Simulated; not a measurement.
# Sr2Pd4, a composed functional: a self-consistent calculation at fixed positions

Program: an electronic-structure code (development build), plane waves with its own PAW datasets. The cell is a known structure type with other elements put in, at an estimated volume. It was generated, and needn't be a real material.

## Input

Lengths are in Å, energies in eV and positions fractional. Keys for the starting density, mixing and convergence are left out.

```yaml
crystal:
  lattice:
    - [-2.279693, 3.632473, 3.993828]
    - [4.559386, 0.0, 0.0]
    - [2.279693, 3.632473, -3.993828]
  atoms:
    - { symbol: Sr, position: [0.8, 0.55, 0.7] }
    - { symbol: Sr, position: [0.2, 0.45, 0.3] }
    - { symbol: Pd, position: [0.22, 0.16, 0.9] }
    - { symbol: Pd, position: [0.6, 0.16, 0.28] }
    - { symbol: Pd, position: [0.78, 0.84, 0.1] }
    - { symbol: Pd, position: [0.4, 0.84, 0.72] }
kpoints:
  mp_grid: { grid: [4, 5, 4], shift: [0.0, 0.0, 0.0] }
magnetization:
  spin_polarized: false
scf:
  occupations: { method: cold, width: 0.0288 }
  lower_state_search: "off"
hamiltonian:
  pseudopotentials: { kind: paw }
  xc:
    exchange: { pbe: { weight: 1.0, kappa: 0.659, mu: 0.1908 } }
    correlation: pbe
basis:
  ecutwfc: 420
```

## Result

- Free energy: -34846.3346 eV per cell, -5807.7224 eV per atom (its zero depends on the PAW datasets)
- Energy extrapolated to zero smearing: -34846.3343 eV per cell
- Valence electrons: 92
- k-points at the start of the run: 27
- Spin: not polarised

Electrons near each atom are the smooth valence density's integral over a sphere (radii in Å: Sr 1.40, Pd 1.40). The spheres may overlap, only waves up to 11 Å⁻¹ are summed, and the values aren't ionic charges.

| Atom | Electrons |
|---|---|
| Sr 1 | 8.08 |
| Sr 2 | 8.08 |
| Pd 3 | 17.27 |
| Pd 4 | 17.27 |
| Pd 5 | 17.27 |
| Pd 6 | 17.27 |

Long-wave Fourier components of the smooth valence density, as the integral over the cell of the density times exp(-iG·r), in electrons:

| h k l | d, Å | Re | Im |
|---|---|---|---|
| 0 0 1 | 5.375 | 14.8 | 0.00 |
| 1 0 0 | 5.375 | -14.8 | 0.00 |
| 1 0 -1 | 3.994 | -13.8 | 0.00 |
| 0 1 0 | 3.960 | 18.3 | 0.00 |
| 1 -1 -1 | 3.960 | 18.3 | 0.00 |
| 1 0 1 | 3.632 | 27.5 | 0.00 |
| 0 1 -1 | 2.776 | 19.4 | 0.00 |
| 1 1 0 | 2.776 | -19.4 | 0.00 |
| 1 -1 -2 | 2.776 | 19.5 | 0.00 |
| 2 -1 -1 | 2.776 | -19.5 | 0.00 |
| 0 0 2 | 2.687 | -19.7 | 0.00 |
| 2 0 0 | 2.687 | -19.7 | 0.00 |
| 0 1 2 | 2.677 | 24.0 | 0.00 |
| 1 1 1 | 2.677 | 24.1 | 0.00 |

This state isn't known to be the ground state.
